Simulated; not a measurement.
# PtTl2Cl6Hg, r2SCAN: a self-consistent calculation at fixed positions

Program: an electronic-structure code (development build), plane waves with its own PAW datasets. The cell is a crystal's, with a point defect. It was generated, and needn't be a real material.

## Input

Lengths are in Å, energies in eV and positions fractional. Keys for the starting density, mixing and convergence are left out.

```yaml
crystal:
  lattice:
    - [0.147992, 5.00081, 5.04268]
    - [5.42469, -0.088026, 5.278698]
    - [5.059769, 4.871907, 0.276895]
  atoms:
    - { symbol: Pt, position: [0.012404, 0.005, 0.990885] }
    - { symbol: Tl, position: [0.264598, 0.2338, 0.250729] }
    - { symbol: Tl, position: [0.747382, 0.742811, 0.767139] }
    - { symbol: Cl, position: [0.762309, 0.229809, 0.24639] }
    - { symbol: Cl, position: [0.239473, 0.761296, 0.236484] }
    - { symbol: Cl, position: [0.249334, 0.751723, 0.770864] }
    - { symbol: Cl, position: [0.751284, 0.242049, 0.778419] }
    - { symbol: Cl, position: [0.245321, 0.239666, 0.74496] }
    - { symbol: Cl, position: [0.760404, 0.763537, 0.247729] }
    - { symbol: Hg, position: [0.574197, 0.414004, 0.49348] }
kpoints:
  mp_grid: { grid: [3, 3, 3], shift: [0.0, 0.0, 0.0] }
magnetization:
  spin_polarized: false
scf:
  occupations: { method: cold, width: 0.0104 }
  lower_state_search: "off"
hamiltonian:
  pseudopotentials: { kind: paw }
  xc: r2scan
basis:
  ecutwfc: 500
```

## Result

- Free energy: -55789.8321 eV per cell, -5578.9832 eV per atom (its zero depends on the PAW datasets)
- Energy extrapolated to zero smearing: -55789.8320 eV per cell
- Valence electrons: 106
- k-points at the start of the run: 14
- Spin: not polarised

Electrons near each atom are the smooth valence density's integral over a sphere (radii in Å: Pt 1.40, Tl 1.40, Cl 1.28, Hg 1.40). The spheres may overlap, only waves up to 11 Å⁻¹ are summed, and the values aren't ionic charges.

| Atom | Electrons |
|---|---|
| Pt 1 | 17.02 |
| Tl 2 | 11.08 |
| Tl 3 | 11.08 |
| Cl 4 | 6.39 |
| Cl 5 | 6.24 |
| Cl 6 | 6.20 |
| Cl 7 | 6.36 |
| Cl 8 | 6.30 |
| Cl 9 | 6.21 |
| Hg 10 | 18.74 |

Long-wave Fourier components of the smooth valence density, as its integral over the cell times exp(-iG·r), in electrons:

| h k l | d, Å | Re | Im |
|---|---|---|---|
| 0 1 0 | 6.091 | 3.65 | -9.23 |
| 1 1 1 | 5.956 | 1.75 | -2.81 |
| 1 0 0 | 5.735 | 0.25 | 6.46 |
| 0 0 1 | 5.542 | 1.48 | -0.01 |
| 0 1 1 | 5.145 | 19.8 | 8.64 |
| 1 1 0 | 5.003 | 22.2 | -0.36 |
| 1 0 1 | 4.977 | 21.0 | -5.99 |
| 1 2 1 | 3.782 | 32.2 | 8.27 |
| 1 -1 0 | 3.657 | 27.7 | -14.1 |
| 2 1 1 | 3.549 | 33.0 | -7.77 |
| 0 1 -1 | 3.509 | 31.8 | 8.58 |
| 1 1 2 | 3.502 | 33.6 | 2.52 |
| 1 0 -1 | 3.419 | 31.1 | -7.20 |
| 0 2 1 | 3.212 | 3.67 | -12.2 |

This state isn't known to be the ground state.
